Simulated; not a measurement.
# PbO3Ti, B3LYP: a self-consistent calculation at fixed positions

Program: an electronic-structure code (development build), plane waves with its own PAW datasets. The cell is a known structure type with other elements put in, at an estimated volume. It was generated, and needn't be a real material.

## Input

Lengths are in Å, energies in eV and positions fractional. Keys for the starting density, mixing and convergence are left out.

```yaml
crystal:
  lattice:
    - [2.873817, 2.877232, 0.0]
    - [2.873817, -2.877232, 0.0]
    - [0.0, 0.0, -4.034078]
  atoms:
    - { symbol: Pb, position: [0.0, 0.0, 0.0], spin: 0.0 }
    - { symbol: O, position: [0.482, 0.038, 0.5], spin: 0.0 }
    - { symbol: O, position: [0.962, 0.518, 0.5], spin: 0.0 }
    - { symbol: O, position: [0.48, 0.52, 0.0], spin: 0.0 }
    - { symbol: Ti, position: [0.469, 0.531, 0.5], spin: 1.0 }
kpoints:
  mp_grid: { grid: [3, 3, 3], shift: [0, 0, 0] }
magnetization:
  spin_polarized: true
scf:
  occupations: { method: fermi_dirac, width: 0.0282 }
hamiltonian:
  pseudopotentials: { kind: paw }
  xc: b3lyp
basis:
  ecutwfc: 420
```

## Result

The hybrid ran on the mesh above. Its free energy and density were then corrected to a 5×5×5 mesh, by adding the change that a BLYP run showed between the two meshes.

- Free energy: -16138.9294 eV per cell, -3227.7859 eV per atom (its zero depends on the PAW datasets)
- Valence electrons: 44
- k-points at the start of the run: 8
- Spin: collinear, with every site's spin moment under 0.01 μB

Electrons near each atom are the smooth valence density's integral over a sphere (radii in Å: Pb 1.40, O 0.95, Ti 1.40). The spheres may overlap, only waves up to 11 Å⁻¹ are summed, and the values aren't ionic charges.

| Atom | Electrons |
|---|---|
| Pb 1 | 11.71 |
| O 2 | 5.69 |
| O 3 | 5.69 |
| O 4 | 5.70 |
| Ti 5 | 11.35 |

Long-wave Fourier components of the smooth valence density, as the integral over the cell of the density times exp(-iG·r), in electrons:

| h k l | d, Å | Re | Im |
|---|---|---|---|
| 0 1 0 | 4.067 | -4.26 | 1.66 |
| 1 0 0 | 4.067 | -4.26 | -1.66 |
| 0 0 1 | 4.034 | -4.34 | 0.00 |
| 1 -1 0 | 2.877 | 9.42 | 0.65 |
| 1 1 0 | 2.874 | 9.59 | 0.00 |
| 0 1 1 | 2.864 | 9.49 | -0.22 |
| 0 1 -1 | 2.864 | 9.49 | -0.22 |
| 1 0 1 | 2.864 | 9.49 | 0.22 |
| 1 0 -1 | 2.864 | 9.49 | 0.22 |
| 1 -1 1 | 2.342 | 10.8 | 1.33 |
| 1 -1 -1 | 2.342 | 10.8 | 1.33 |
| 1 1 1 | 2.341 | 10.9 | 0.00 |
| 1 1 -1 | 2.341 | 10.9 | 0.00 |
| 0 2 0 | 2.033 | 17.7 | -4.75 |

This state isn't known to be the ground state. A hybrid can settle in a wrong state on a partly filled d or f shell, so these values are doubtful.
